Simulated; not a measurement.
# Se4Sb2Tl2, r2SCAN: a self-consistent calculation at fixed positions

Program: an electronic-structure code (development build), plane waves with its own PAW datasets. The cell matches entry 1530590 of the Crystallography Open Database, at 0.997 times its volume per atom.

## Input

Lengths are in Å, energies in eV and positions fractional. Keys for the starting density, mixing and convergence are left out.

```yaml
crystal:
  lattice:
    - [4.175439, 0.0, 0.0]
    - [0.0, 4.49509, 0.0]
    - [0.0, 0.0, 11.986906]
  atoms:
    - { symbol: Se, position: [0.0, 0.5, 0.272] }
    - { symbol: Se, position: [0.5, 0.5, 0.772] }
    - { symbol: Se, position: [0.0, 0.5, 0.728] }
    - { symbol: Se, position: [0.5, 0.5, 0.228] }
    - { symbol: Sb, position: [0.0, 0.0, 0.0] }
    - { symbol: Sb, position: [0.5, 0.0, 0.5] }
    - { symbol: Tl, position: [0.5, 0.5, 0.0] }
    - { symbol: Tl, position: [0.0, 0.5, 0.5] }
kpoints:
  mp_grid: { grid: [4, 4, 2], shift: [0.5, 0.5, 0.5] }
magnetization:
  spin_polarized: false
scf:
  occupations: { method: gaussian, width: 0.0848 }
  lower_state_search: "off"
hamiltonian:
  pseudopotentials: { kind: paw }
  xc: r2scan
basis:
  ecutwfc: 500
```

## Result

- Free energy: -57821.1164 eV per cell, -7227.6395 eV per atom (its zero depends on the PAW datasets)
- Energy extrapolated to zero smearing: -57821.0973 eV per cell
- Valence electrons: 120
- k-points at the start of the run: 4
- Spin: not polarised

Electrons near each atom are the smooth valence density's integral over a sphere (radii in Å: Se 1.40, Sb 1.40, Tl 1.40). The spheres may overlap, only waves up to 11 Å⁻¹ are summed, and the values aren't ionic charges.

| Atom | Electrons |
|---|---|
| Se 1 | 15.50 |
| Se 2 | 15.50 |
| Se 3 | 15.50 |
| Se 4 | 15.50 |
| Sb 5 | 12.96 |
| Sb 6 | 12.96 |
| Tl 7 | 11.35 |
| Tl 8 | 11.35 |

Long-wave Fourier components of the smooth valence density, as the integral over the cell of the density times exp(-iG·r), in electrons:

| h k l | d, Å | Re | Im |
|---|---|---|---|
| 0 0 2 | 5.994 | -7.72 | 0.00 |
| 0 1 0 | 4.495 | -48.7 | 0.00 |
| 1 0 1 | 3.943 | -2.99 | 0.00 |
| 1 0 -1 | 3.943 | -2.99 | 0.00 |
| 0 1 2 | 3.596 | 50.0 | 0.00 |
| 0 1 -2 | 3.596 | 50.0 | 0.00 |
| 0 0 4 | 2.997 | 68.3 | 0.00 |
| 1 1 1 | 2.964 | 37.1 | 0.00 |
| 1 1 -1 | 2.964 | 37.1 | 0.00 |
| 1 -1 1 | 2.964 | 37.1 | 0.00 |
| 1 -1 -1 | 2.964 | 37.1 | 0.00 |
| 1 0 3 | 2.887 | 21.0 | 0.00 |
| 1 0 -3 | 2.887 | 21.0 | 0.00 |
| 0 1 4 | 2.493 | -28.4 | 0.00 |

This state isn't known to be the ground state.
